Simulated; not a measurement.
# Tl6Lu2, PBE: a self-consistent calculation at fixed positions

Program: an electronic-structure code (development build), plane waves with its own PAW datasets. The cell is a slab in vacuum. It was generated, and needn't be a real material.

## Input

Lengths are in Å, energies in eV and positions fractional. Keys for the starting density, mixing and convergence are left out.

```yaml
crystal:
  lattice:
    - [6.748313, 0.0, 0.0]
    - [0.265438, 4.582913, 0.0]
    - [0.0, 0.0, 17.763671]
  atoms:
    - { symbol: Tl, position: [0.62748, 0.481343, 0.046026] }
    - { symbol: Tl, position: [0.118136, 0.480957, 0.231147] }
    - { symbol: Tl, position: [0.861464, 0.004362, 0.139272] }
    - { symbol: Tl, position: [0.359336, 0.003348, 0.314038] }
    - { symbol: Tl, position: [0.130477, 0.493371, 0.044258] }
    - { symbol: Tl, position: [0.620772, 0.532287, 0.233108] }
    - { symbol: Lu, position: [0.368982, 0.011051, 0.13537] }
    - { symbol: Lu, position: [0.879054, 0.00254, 0.324646] }
kpoints:
  mp_grid: { grid: [3, 4, 1], shift: [0.0, 0.0, 0.0] }
magnetization:
  spin_polarized: false
scf:
  occupations: { method: fermi_dirac }
  lower_state_search: "off"
hamiltonian:
  pseudopotentials: { kind: paw }
  xc: pbe
basis:
  ecutwfc: 420
```

## Result

- Free energy: -98127.7239 eV per cell, -12265.9655 eV per atom (its zero depends on the PAW datasets)
- Energy extrapolated to zero smearing: -98127.6237 eV per cell
- Valence electrons: 128
- k-points at the start of the run: 7
- Spin: not polarised

Electrons near each atom are the smooth valence density's integral over a sphere (radii in Å: Tl 1.40, Lu 1.40). The spheres may overlap, only waves up to 11 Å⁻¹ are summed, and the values aren't ionic charges.

| Atom | Electrons |
|---|---|
| Tl 1 | 11.26 |
| Tl 2 | 11.38 |
| Tl 3 | 11.33 |
| Tl 4 | 11.31 |
| Tl 5 | 11.25 |
| Tl 6 | 11.36 |
| Lu 7 | 22.78 |
| Lu 8 | 22.67 |

Long-wave Fourier components of the smooth valence density, as its integral over the cell times exp(-iG·r), in electrons:

| h k l | d, Å | Re | Im |
|---|---|---|---|
| 0 0 1 | 17.764 | 35.6 | -94.4 |
| 0 0 2 | 8.882 | -30.7 | -25.8 |
| 1 0 0 | 6.737 | 0.97 | -1.28 |
| 1 0 1 | 6.299 | -9.82 | -11.1 |
| 1 0 -1 | 6.299 | -10.1 | -7.19 |
| 0 0 3 | 5.921 | 11.2 | -5.85 |
| 1 0 2 | 5.368 | -18.2 | 12.7 |
| 1 0 -2 | 5.368 | 9.87 | -18.7 |
| 0 1 0 | 4.583 | 22.2 | -2.97 |
| 1 0 3 | 4.448 | 10.3 | 18.5 |
| 1 0 -3 | 4.448 | 19.8 | 7.72 |
| 0 0 4 | 4.441 | -9.89 | -29.4 |
| 0 1 1 | 4.438 | -14.9 | -27.8 |
| 0 1 -1 | 4.438 | -12.1 | 23.3 |

This state isn't known to be the ground state.
